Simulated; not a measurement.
# Rh, PBE0: a self-consistent calculation at fixed positions

Program: an electronic-structure code (development build), plane waves with its own PAW datasets. The cell is a known structure type with other elements put in, then strained and with its atoms displaced. It was generated, and needn't be a real material.

## Input

Lengths are in Å, energies in eV and positions fractional. Keys for the starting density, mixing and convergence are left out.

```yaml
crystal:
  lattice:
    - [-0.003804, 1.901713, 1.903358]
    - [1.760118, 0.032229, 1.867325]
    - [1.808911, 1.914473, -0.016564]
  atoms:
    - { symbol: Rh, position: [0.988699, 0.060452, 0.940907] }
kpoints:
  mp_grid: { grid: [5, 5, 5], shift: [0, 0, 0] }
magnetization:
  spin_polarized: false
scf:
  occupations: { method: fermi_dirac, width: 0.0285 }
hamiltonian:
  pseudopotentials: { kind: paw }
  xc: pbe0
basis:
  ecutwfc: 420
```

## Result

The hybrid ran on the mesh above. Its free energy and density were then corrected to a 8×8×8 mesh, by adding the change that a PBE run showed between the two meshes.

- Free energy: -6404.0258 eV per cell, -6404.0258 eV per atom (its zero depends on the PAW datasets)
- Valence electrons: 17
- k-points at the start of the run: 63
- Spin: not polarised

Electrons near each atom are the smooth valence density's integral over a sphere (radii in Å: Rh 1.40). The spheres may overlap, only waves up to 11 Å⁻¹ are summed, and the values aren't ionic charges.

| Atom | Electrons |
|---|---|
| Rh 1 | 16.68 |

Long-wave Fourier components of the smooth valence density, as its integral over the cell times exp(-iG·r), in electrons:

| h k l | d, Å | Re | Im |
|---|---|---|---|
| 0 0 1 | 2.174 | 6.97 | 2.71 |
| 1 0 0 | 2.152 | 7.35 | 0.52 |
| 1 1 1 | 2.146 | 7.35 | 0.46 |
| 0 1 0 | 2.097 | 6.59 | -2.63 |
| 1 1 0 | 1.893 | 5.80 | -1.85 |
| 1 0 1 | 1.891 | 5.47 | 2.59 |
| 0 1 1 | 1.786 | 5.48 | -0.05 |
| 2 1 1 | 1.345 | 2.77 | 0.37 |
| 0 1 -1 | 1.331 | 1.97 | -1.84 |
| 1 0 -1 | 1.318 | 2.49 | -0.77 |
| 1 1 2 | 1.315 | 2.36 | 1.09 |
| 1 -1 0 | 1.283 | 2.15 | 1.04 |
| 1 2 1 | 1.281 | 2.26 | -0.74 |
| 2 1 0 | 1.145 | 1.51 | -0.37 |

A later search on this cell and these settings reached a state 27 meV per atom lower, so the state above isn't the ground state.
